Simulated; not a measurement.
# Ba2O6SH3, a composed functional: a self-consistent calculation at fixed positions

Program: an electronic-structure code (development build), plane waves with its own PAW datasets. The cell is a known structure type with other elements put in, at an estimated volume. It was generated, and needn't be a real material.

## Input

Lengths are in Å, energies in eV and positions fractional. Keys for the starting density, mixing and convergence are left out.

```yaml
crystal:
  lattice:
    - [3.576866, 6.195313, 0.0]
    - [-3.576866, 6.195313, 0.0]
    - [0.0, 0.0, 3.938701]
  atoms:
    - { symbol: Ba, position: [0.3333, 0.3334, 0.0] }
    - { symbol: Ba, position: [0.6667, 0.6666, 0.0] }
    - { symbol: O, position: [0.1796, 0.0, 0.0] }
    - { symbol: O, position: [0.0, 0.8204, 0.0] }
    - { symbol: O, position: [0.8204, 0.1796, 0.0] }
    - { symbol: S, position: [0.0, 0.0, 0.0] }
    - { symbol: O, position: [0.4486, 0.5514, 0.5] }
    - { symbol: O, position: [0.5514, 0.0, 0.5] }
    - { symbol: O, position: [0.0, 0.4486, 0.5] }
    - { symbol: H, position: [0.308161, 0.691839, 0.5] }
    - { symbol: H, position: [0.691839, 0.0, 0.5] }
    - { symbol: H, position: [0.0, 0.308161, 0.5] }
kpoints:
  mp_grid: { grid: [3, 3, 5], shift: [0.0, 0.0, 0.5] }
magnetization:
  spin_polarized: false
scf:
  occupations: { method: fermi_dirac }
  lower_state_search: "off"
hamiltonian:
  pseudopotentials: { kind: paw }
  xc: { exchange: { rpw86: 0.9, rpbe: 0.1 }, correlation: lyp }
basis:
  ecutwfc: 420
```

## Result

- Free energy: -16397.6297 eV per cell, -1366.4691 eV per atom (its zero depends on the PAW datasets)
- Energy extrapolated to zero smearing: -16397.6079 eV per cell
- Valence electrons: 65
- k-points at the start of the run: 12
- Spin: not polarised

Electrons near each atom are the smooth valence density's integral over a sphere (radii in Å: Ba 1.40, O 0.95, S 1.32, H 0.66). The spheres may overlap, only waves up to 11 Å⁻¹ are summed, and the values aren't ionic charges.

| Atom | Electrons |
|---|---|
| Ba 1 | 7.31 |
| Ba 2 | 7.31 |
| O 3 | 6.22 |
| O 4 | 6.22 |
| O 5 | 6.22 |
| S 6 | 12.18 |
| O 7 | 5.76 |
| O 8 | 5.76 |
| O 9 | 5.76 |
| H 10 | 0.98 |
| H 11 | 0.98 |
| H 12 | 0.98 |

Long-wave Fourier components of the smooth valence density, as its integral over the cell times exp(-iG·r), in electrons:

| h k l | d, Å | Re | Im |
|---|---|---|---|
| 0 1 0 | 6.195 | 2.81 | 0.00 |
| 1 0 0 | 6.195 | 2.81 | 0.00 |
| 1 1 0 | 6.195 | 2.81 | 0.00 |
| 0 0 1 | 3.939 | 11.0 | 0.00 |
| 1 -1 0 | 3.577 | 6.81 | 2.68 |
| 1 2 0 | 3.577 | 6.81 | 2.68 |
| 2 1 0 | 3.577 | 6.81 | -2.68 |
| 0 1 1 | 3.324 | 11.6 | 0.00 |
| 0 1 -1 | 3.324 | 11.6 | 0.00 |
| 1 0 1 | 3.324 | 11.6 | 0.00 |
| 1 0 -1 | 3.324 | 11.6 | 0.00 |
| 1 1 1 | 3.324 | 11.6 | 0.00 |
| 1 1 -1 | 3.324 | 11.6 | 0.00 |
| 0 2 0 | 3.098 | 9.55 | 0.00 |

This state isn't known to be the ground state.
